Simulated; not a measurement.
# Te6Cr2Ge2, PBE: a self-consistent calculation at fixed positions

Program: an electronic-structure code (development build), plane waves with its own PAW datasets. The cell matches entry 1543733 of the Crystallography Open Database, at 0.978 times its volume per atom.

## Input

Lengths are in Å, energies in eV and positions fractional. Keys for the starting density, mixing and convergence are left out.

```yaml
crystal:
  lattice:
    - [6.759278, 0.0, 0.0]
    - [-3.379639, 5.853709, 0.0]
    - [-3.379639, 1.951236, 6.764867]
  atoms:
    - { symbol: Te, position: [0.9112, 0.7188, 0.7446] }
    - { symbol: Te, position: [0.2812, 0.4478, 0.7446] }
    - { symbol: Te, position: [0.5522, 0.0888, 0.7446] }
    - { symbol: Te, position: [0.0888, 0.2812, 0.2554] }
    - { symbol: Te, position: [0.7188, 0.5522, 0.2554] }
    - { symbol: Te, position: [0.4478, 0.9112, 0.2554] }
    - { symbol: Cr, position: [0.3302, 0.6698, 0.9906] }
    - { symbol: Cr, position: [0.6698, 0.3302, 0.0094] }
    - { symbol: Ge, position: [0.059, 0.941, 0.177] }
    - { symbol: Ge, position: [0.941, 0.059, 0.823] }
kpoints:
  mp_grid: { grid: [3, 3, 3], shift: [0.0, 0.0, 0.0] }
magnetization:
  spin_polarized: false
scf:
  occupations: { method: fermi_dirac }
  lower_state_search: "off"
hamiltonian:
  pseudopotentials: { kind: paw }
  xc: pbe
basis:
  ecutwfc: 420
```

## Result

- Free energy: -57223.8950 eV per cell, -5722.3895 eV per atom (its zero depends on the PAW datasets)
- Energy extrapolated to zero smearing: -57223.6550 eV per cell
- Valence electrons: 152
- k-points at the start of the run: 6
- Spin: not polarised

Electrons near each atom are the smooth valence density's integral over a sphere (radii in Å: Te 1.40, Cr 1.40, Ge 1.40). The spheres may overlap, only waves up to 11 Å⁻¹ are summed, and the values aren't ionic charges.

| Atom | Electrons |
|---|---|
| Te 1 | 14.16 |
| Te 2 | 14.16 |
| Te 3 | 14.16 |
| Te 4 | 14.16 |
| Te 5 | 14.16 |
| Te 6 | 14.16 |
| Cr 7 | 13.13 |
| Cr 8 | 13.13 |
| Ge 9 | 13.22 |
| Ge 10 | 13.22 |

Long-wave Fourier components of the smooth valence density, as its integral over the cell times exp(-iG·r), in electrons:

| h k l | d, Å | Re | Im |
|---|---|---|---|
| 0 0 1 | 6.765 | 33.9 | 0.00 |
| 0 1 0 | 5.624 | 3.19 | 0.00 |
| 1 0 0 | 5.624 | 3.19 | 0.00 |
| 1 -1 -1 | 5.624 | 3.19 | 0.00 |
| 0 1 1 | 5.071 | 1.86 | 0.00 |
| 1 0 -1 | 5.071 | 1.86 | 0.00 |
| 1 -1 0 | 5.071 | 1.86 | 0.00 |
| 0 1 -1 | 3.834 | -4.11 | 0.00 |
| 1 0 1 | 3.834 | -4.11 | 0.00 |
| 1 -1 -2 | 3.834 | -4.11 | 0.00 |
| 0 0 2 | 3.382 | -54.0 | 0.00 |
| 1 -2 -1 | 3.380 | 10.8 | 0.00 |
| 2 -1 -1 | 3.380 | 10.8 | 0.00 |
| 1 1 0 | 3.380 | 10.8 | 0.00 |

This state isn't known to be the ground state.
